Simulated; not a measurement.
# Au2Nd2Sb2, PBE: a self-consistent calculation at fixed positions

Program: an electronic-structure code (development build), plane waves with its own PAW datasets. The cell is a known structure type with other elements put in, then strained and with its atoms displaced. It was generated, and needn't be a real material.

## Input

Lengths are in Å, energies in eV and positions fractional. Keys for the starting density, mixing and convergence are left out.

```yaml
crystal:
  lattice:
    - [4.774102, -0.014011, -0.007639]
    - [-2.399185, 4.098373, 0.016468]
    - [-0.012731, 0.024342, 7.79544]
  atoms:
    - { symbol: Au, position: [0.389996, 0.649266, 0.043359] }
    - { symbol: Au, position: [0.577801, 0.347514, 0.545431] }
    - { symbol: Nd, position: [0.00243, 0.997123, 0.271585] }
    - { symbol: Nd, position: [0.031196, 0.001459, 0.737301] }
    - { symbol: Sb, position: [0.272744, 0.669265, 0.454231] }
    - { symbol: Sb, position: [0.702949, 0.391592, 0.952145] }
kpoints:
  mp_grid: { grid: [5, 5, 3], shift: [0.5, 0.0, 0.0] }
magnetization:
  spin_polarized: false
scf:
  occupations: { method: fermi_dirac }
  lower_state_search: "off"
hamiltonian:
  pseudopotentials: { kind: paw }
  xc: pbe
basis:
  ecutwfc: 420
```

## Result

- Free energy: -53929.7680 eV per cell, -8988.2947 eV per atom (its zero depends on the PAW datasets)
- Energy extrapolated to zero smearing: -53929.1320 eV per cell
- Valence electrons: 96
- k-points at the start of the run: 38
- Spin: not polarised

Electrons near each atom are the smooth valence density's integral over a sphere (radii in Å: Au 1.40, Nd 1.40, Sb 1.40). The spheres may overlap, only waves up to 11 Å⁻¹ are summed, and the values aren't ionic charges.

| Atom | Electrons |
|---|---|
| Au 1 | 17.93 |
| Au 2 | 17.98 |
| Nd 3 | 11.60 |
| Nd 4 | 11.63 |
| Sb 5 | 13.29 |
| Sb 6 | 13.27 |

Long-wave Fourier components of the smooth valence density, as its integral over the cell times exp(-iG·r), in electrons:

| h k l | d, Å | Re | Im |
|---|---|---|---|
| 0 0 1 | 7.795 | -2.62 | 0.47 |
| 1 -1 0 | 4.134 | 5.86 | -5.52 |
| 1 0 0 | 4.113 | -11.0 | -4.76 |
| 0 1 0 | 4.091 | -12.9 | 2.65 |
| 0 0 2 | 3.898 | 24.9 | -2.12 |
| 1 -1 -1 | 3.661 | -13.3 | 9.36 |
| 1 -1 1 | 3.643 | 13.3 | 12.9 |
| 1 0 1 | 3.638 | -10.3 | 3.76 |
| 1 0 -1 | 3.637 | 6.66 | 6.05 |
| 0 1 1 | 3.632 | 5.88 | 5.44 |
| 0 1 -1 | 3.613 | -15.5 | 7.31 |
| 1 -1 -2 | 2.844 | -20.8 | 4.63 |
| 0 1 2 | 2.831 | -33.0 | 3.32 |
| 1 0 2 | 2.830 | -31.3 | 7.62 |

This state isn't known to be the ground state.
